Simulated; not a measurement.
# STiB2O6, PBE: a self-consistent calculation at fixed positions

Program: an electronic-structure code (development build), plane waves with its own PAW datasets. The cell is a known structure type with other elements put in, at an estimated volume. It was generated, and needn't be a real material.

## Input

Lengths are in Å, energies in eV and positions fractional. Keys for the starting density, mixing and convergence are left out.

```yaml
crystal:
  lattice:
    - [2.374861, 4.113379, 0.0]
    - [-2.374861, 4.113379, 0.0]
    - [-2.374861, 1.371123, 5.166908]
  atoms:
    - { symbol: S, position: [0.0, 0.0, 0.0] }
    - { symbol: Ti, position: [0.5, 0.0, 0.5] }
    - { symbol: B, position: [0.7658, 0.4684, 0.2974] }
    - { symbol: B, position: [0.2342, 0.5316, 0.7026] }
    - { symbol: O, position: [0.0767, 0.2869, 0.2905] }
    - { symbol: O, position: [0.6364, 0.7862, 0.2905] }
    - { symbol: O, position: [0.5774, 0.3459, 0.2905] }
    - { symbol: O, position: [0.9233, 0.7131, 0.7095] }
    - { symbol: O, position: [0.3636, 0.2138, 0.7095] }
    - { symbol: O, position: [0.4226, 0.6541, 0.7095] }
kpoints:
  mp_grid: { grid: [5, 5, 4], shift: [0.0, 0.0, 0.5] }
magnetization:
  spin_polarized: false
scf:
  occupations: { method: fermi_dirac }
  lower_state_search: "off"
hamiltonian:
  pseudopotentials: { kind: paw }
  xc: pbe
basis:
  ecutwfc: 420
```

## Result

- Free energy: -7117.4574 eV per cell, -711.7457 eV per atom (its zero depends on the PAW datasets)
- Energy extrapolated to zero smearing: -7117.3361 eV per cell
- Valence electrons: 60
- k-points at the start of the run: 50
- Spin: not polarised

Electrons near each atom are the smooth valence density's integral over a sphere (radii in Å: S 1.32, Ti 1.40, B 1.15, O 0.95). The spheres may overlap, only waves up to 11 Å⁻¹ are summed, and the values aren't ionic charges.

| Atom | Electrons |
|---|---|
| S 1 | 4.59 |
| Ti 2 | 13.50 |
| B 3 | 6.42 |
| B 4 | 6.42 |
| O 5 | 5.96 |
| O 6 | 5.96 |
| O 7 | 5.96 |
| O 8 | 5.96 |
| O 9 | 5.96 |
| O 10 | 5.96 |

Long-wave Fourier components of the smooth valence density, as its integral over the cell times exp(-iG·r), in electrons:

| h k l | d, Å | Re | Im |
|---|---|---|---|
| 0 0 1 | 5.167 | -14.8 | 0.00 |
| 0 1 1 | 3.976 | -11.4 | 0.00 |
| 1 0 0 | 3.976 | -11.4 | 0.00 |
| 1 1 0 | 3.976 | -11.4 | 0.00 |
| 0 1 0 | 3.633 | 2.71 | 0.00 |
| 1 0 -1 | 3.633 | 2.71 | 0.00 |
| 1 1 1 | 3.633 | 2.71 | 0.00 |
| 0 1 2 | 2.821 | 18.8 | 0.00 |
| 1 0 1 | 2.821 | 18.8 | 0.00 |
| 1 1 -1 | 2.821 | 18.8 | 0.00 |
| 0 0 2 | 2.583 | -14.6 | 0.00 |
| 1 1 2 | 2.476 | 3.65 | 0.00 |
| 0 1 -1 | 2.476 | 3.65 | 0.00 |
| 1 0 -2 | 2.476 | 3.65 | 0.00 |

This state isn't known to be the ground state.
